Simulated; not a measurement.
# GaSc2O2, a composed functional: a self-consistent calculation at fixed positions

Program: an electronic-structure code (development build), plane waves with its own PAW datasets. The cell is a known structure type with other elements put in, then strained and with its atoms displaced. It was generated, and needn't be a real material.

## Input

Lengths are in Å, energies in eV and positions fractional. Keys for the starting density, mixing and convergence are left out.

```yaml
crystal:
  lattice:
    - [-0.112384, 3.491203, -0.038556]
    - [3.51972, -0.112384, 0.060391]
    - [1.606759, 1.75128, -5.801802]
  atoms:
    - { symbol: Ga, position: [0.978731, 0.00503, 0.009758] }
    - { symbol: Sc, position: [0.347741, 0.33583, 0.304224] }
    - { symbol: Sc, position: [0.636034, 0.659268, 0.69651] }
    - { symbol: O, position: [0.133699, 0.141547, 0.724901] }
    - { symbol: O, position: [0.868276, 0.852271, 0.275985] }
kpoints:
  mp_grid: { grid: [5, 5, 3], shift: [0.0, 0.5, 0.0] }
magnetization:
  spin_polarized: false
scf:
  occupations: { method: gaussian, width: 0.0136 }
  lower_state_search: "off"
hamiltonian:
  pseudopotentials: { kind: paw }
  xc: { exchange: b88, correlation: pbe }
basis:
  ecutwfc: 420
```

## Result

- Free energy: -9211.9202 eV per cell, -1842.3840 eV per atom (its zero depends on the PAW datasets)
- Energy extrapolated to zero smearing: -9211.9200 eV per cell
- Valence electrons: 47
- k-points at the start of the run: 38
- Spin: not polarised

Electrons near each atom are the smooth valence density's integral over a sphere (radii in Å: Ga 1.40, Sc 1.40, O 0.95). The spheres may overlap, only waves up to 11 Å⁻¹ are summed, and the values aren't ionic charges.

| Atom | Electrons |
|---|---|
| Ga 1 | 14.33 |
| Sc 2 | 9.53 |
| Sc 3 | 9.50 |
| O 4 | 5.79 |
| O 5 | 5.89 |

Long-wave Fourier components of the smooth valence density, as its integral over the cell times exp(-iG·r), in electrons:

| h k l | d, Å | Re | Im |
|---|---|---|---|
| 0 0 1 | 5.809 | 3.79 | -0.69 |
| 0 1 0 | 3.393 | 8.04 | -0.33 |
| 1 0 1 | 3.357 | 7.94 | 0.29 |
| 0 1 1 | 3.332 | 7.20 | -0.90 |
| 1 0 0 | 3.320 | 7.22 | 0.80 |
| 0 0 2 | 2.905 | -8.84 | -1.01 |
| 0 1 -1 | 2.646 | 12.3 | 0.27 |
| 1 0 2 | 2.617 | 12.1 | 0.71 |
| 1 0 -1 | 2.565 | 11.7 | 2.20 |
| 0 1 2 | 2.561 | 11.8 | -1.27 |
| 1 -1 0 | 2.557 | 27.0 | 1.55 |
| 1 1 1 | 2.399 | 25.6 | 1.06 |
| 1 -1 1 | 2.374 | 1.58 | 0.71 |
| 1 -1 -1 | 2.308 | 4.61 | 1.69 |

This state isn't known to be the ground state.
